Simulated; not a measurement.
# I4, PBE: a self-consistent calculation at fixed positions

Program: an electronic-structure code (development build), plane waves with its own PAW datasets. The cell is a known structure type with other elements put in, at an estimated volume. It was generated, and needn't be a real material.

## Input

Lengths are in Å, energies in eV and positions fractional. Keys for the starting density, mixing and convergence are left out.

```yaml
crystal:
  lattice:
    - [-3.751789, 0.0, 2.693592]
    - [0.0, -9.932621, 0.0]
    - [3.751789, 0.0, 2.693592]
  atoms:
    - { symbol: I, position: [0.13, 0.9, 0.13] }
    - { symbol: I, position: [0.63, 0.6, 0.63] }
    - { symbol: I, position: [0.87, 0.1, 0.87] }
    - { symbol: I, position: [0.37, 0.4, 0.37] }
kpoints:
  mp_grid: { grid: [4, 2, 4], shift: [0.0, 0.0, 0.0] }
magnetization:
  spin_polarized: false
scf:
  occupations: { method: fermi_dirac, width: 0.0735 }
  lower_state_search: "off"
hamiltonian:
  pseudopotentials: { kind: paw }
  xc: pbe
basis:
  ecutwfc: 420
```

## Result

- Free energy: -30050.1956 eV per cell, -7512.5489 eV per atom (its zero depends on the PAW datasets)
- Energy extrapolated to zero smearing: -30050.1956 eV per cell
- Valence electrons: 68
- k-points at the start of the run: 14
- Spin: not polarised

Electrons near each atom are the smooth valence density's integral over a sphere (radii in Å: I 1.40). The spheres may overlap, only waves up to 11 Å⁻¹ are summed, and the values aren't ionic charges.

| Atom | Electrons |
|---|---|
| I 1 | 15.18 |
| I 2 | 15.18 |
| I 3 | 15.18 |
| I 4 | 15.18 |

Long-wave Fourier components of the smooth valence density, as its integral over the cell times exp(-iG·r), in electrons:

| h k l | d, Å | Re | Im |
|---|---|---|---|
| 0 2 0 | 4.966 | 17.0 | 0.00 |
| 0 1 1 | 4.005 | 27.3 | 0.00 |
| 0 1 -1 | 4.005 | 27.3 | 0.00 |
| 1 1 0 | 4.005 | 27.3 | 0.00 |
| 1 -1 0 | 4.005 | 27.3 | 0.00 |
| 1 0 -1 | 3.752 | 47.1 | 0.00 |
| 0 2 1 | 3.283 | 30.1 | 0.00 |
| 0 2 -1 | 3.283 | -30.1 | 0.00 |
| 1 2 0 | 3.283 | 30.1 | 0.00 |
| 1 -2 0 | 3.283 | -30.1 | 0.00 |
| 1 2 -1 | 2.994 | 12.6 | 0.00 |
| 1 -2 -1 | 2.994 | 12.6 | 0.00 |
| 1 0 1 | 2.694 | -2.09 | 0.00 |
| 0 3 1 | 2.640 | -7.96 | 0.00 |

This state isn't known to be the ground state.
